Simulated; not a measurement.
# LiMnO2, a composed functional: a self-consistent calculation at fixed positions

Program: an electronic-structure code (development build), plane waves with its own PAW datasets. The cell is a known structure type with other elements put in, at an estimated volume. It was generated, and needn't be a real material.

## Input

Lengths are in Å, energies in eV and positions fractional. Keys for the starting density, mixing and convergence are left out.

```yaml
crystal:
  lattice:
    - [1.424364, 2.467068, 0.0]
    - [-1.424364, 2.467068, 0.0]
    - [0.0, -1.644712, 4.739086]
  atoms:
    - { symbol: Li, position: [0.5, 0.5, 0.5] }
    - { symbol: Mn, position: [0.0, 0.0, 0.0], spin: 4.5 }
    - { symbol: O, position: [0.2592, 0.2592, 0.7776] }
    - { symbol: O, position: [0.7408, 0.7408, 0.2224] }
kpoints:
  mp_grid: { grid: [7, 7, 4], shift: [0, 0, 0] }
magnetization:
  spin_polarized: true
scf:
  occupations: { method: fermi_dirac }
hamiltonian:
  pseudopotentials: { kind: paw }
  xc: { preset: r2scan0, exx: 0.334 }
basis:
  ecutwfc: 500
```

## Result

- Free energy: -5246.4635 eV per cell, -1311.6159 eV per atom (its zero depends on the PAW datasets)
- Energy extrapolated to zero smearing: -5246.4635 eV per cell
- Valence electrons: 30
- k-points at the start of the run: 60
- Spin: collinear
- Total spin moment of the cell: about 4.0 μB

Electrons near each atom are the smooth valence density's integral over a sphere (radii in Å: Li 1.40, Mn 1.40, O 0.95). The spheres may overlap, only waves up to 11 Å⁻¹ are summed, and the values aren't ionic charges. The spin moments are the program's own, from other spheres that don't overlap.

| Atom | Electrons | Spin moment, μB |
|---|---|---|
| Li 1 | 3.43 | 0.00 |
| Mn 2 | 15.45 | 3.38 |
| O 3 | 5.88 | 0.10 |
| O 4 | 5.88 | 0.10 |

Long-wave Fourier components of the smooth valence density, as its integral over the cell times exp(-iG·r), in electrons:

| h k l | d, Å | Re | Im |
|---|---|---|---|
| 0 0 1 | 4.739 | 12.0 | 0.00 |
| 1 1 -1 | 2.431 | 6.78 | 0.00 |
| 0 1 0 | 2.431 | 6.74 | 0.00 |
| 1 0 0 | 2.431 | 6.74 | 0.00 |
| 0 0 2 | 2.369 | 3.29 | 0.00 |
| 1 1 0 | 2.331 | 2.84 | 0.00 |
| 0 1 -1 | 2.331 | 2.86 | 0.00 |
| 1 0 -1 | 2.331 | 2.86 | 0.00 |
| 1 1 -2 | 2.027 | 15.3 | 0.00 |
| 0 1 1 | 2.027 | 15.1 | 0.00 |
| 1 0 1 | 2.027 | 15.1 | 0.00 |
| 1 1 1 | 1.863 | 3.90 | 0.00 |
| 0 1 -2 | 1.863 | 3.96 | 0.00 |
| 1 0 -2 | 1.863 | 3.96 | 0.00 |

This state isn't known to be the ground state.
